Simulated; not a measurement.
# Bi2O2Cl, PBEsol: a self-consistent calculation at fixed positions

Program: an electronic-structure code (development build), plane waves with its own PAW datasets. The cell is a known structure type with other elements put in, then strained and with its atoms displaced. It was generated, and needn't be a real material.

## Input

Lengths are in Å, energies in eV and positions fractional. Keys for the starting density, mixing and convergence are left out.

```yaml
crystal:
  lattice:
    - [0.007513, 3.898158, -0.003414]
    - [3.912109, 0.007513, -0.007863]
    - [1.972882, 1.958511, -6.498366]
  atoms:
    - { symbol: Bi, position: [0.146457, 0.164676, 0.685123] }
    - { symbol: Bi, position: [0.837503, 0.860656, 0.297704] }
    - { symbol: O, position: [0.746982, 0.251561, 0.51703] }
    - { symbol: O, position: [0.228261, 0.738218, 0.496856] }
    - { symbol: Cl, position: [0.499348, 0.510818, 0.98984] }
kpoints:
  mp_grid: { grid: [5, 5, 3], shift: [0.0, 0.0, 0.0] }
magnetization:
  spin_polarized: false
scf:
  occupations: { method: cold, width: 0.101 }
  lower_state_search: "off"
hamiltonian:
  pseudopotentials: { kind: paw }
  xc: pbesol
basis:
  ecutwfc: 420
```

## Result

- Free energy: -26666.3034 eV per cell, -5333.2607 eV per atom (its zero depends on the PAW datasets)
- Energy extrapolated to zero smearing: -26666.3020 eV per cell
- Valence electrons: 49
- k-points at the start of the run: 38
- Spin: not polarised

Electrons near each atom are the smooth valence density's integral over a sphere (radii in Å: Bi 1.40, O 0.95, Cl 1.28). The spheres may overlap, only waves up to 11 Å⁻¹ are summed, and the values aren't ionic charges.

| Atom | Electrons |
|---|---|
| Bi 1 | 12.74 |
| Bi 2 | 12.61 |
| O 3 | 5.62 |
| O 4 | 5.61 |
| Cl 5 | 6.12 |

Long-wave Fourier components of the smooth valence density, as its integral over the cell times exp(-iG·r), in electrons:

| h k l | d, Å | Re | Im |
|---|---|---|---|
| 0 0 1 | 6.493 | -13.9 | 0.42 |
| 0 1 1 | 3.750 | 7.32 | -0.24 |
| 0 1 0 | 3.742 | 6.05 | -0.59 |
| 1 0 1 | 3.735 | 5.28 | 0.78 |
| 1 0 0 | 3.732 | 6.83 | 0.58 |
| 0 0 2 | 3.246 | 0.29 | -1.69 |
| 0 1 2 | 2.908 | -19.5 | -0.51 |
| 1 0 2 | 2.899 | -16.1 | -2.72 |
| 0 1 -1 | 2.897 | -17.9 | 2.31 |
| 1 0 -1 | 2.894 | -17.9 | 0.24 |
| 1 1 1 | 2.767 | 9.11 | -0.20 |
| 1 -1 0 | 2.756 | 8.79 | 1.67 |
| 1 1 2 | 2.549 | 5.91 | 0.02 |
| 1 1 0 | 2.542 | 5.96 | 0.80 |

This state isn't known to be the ground state.
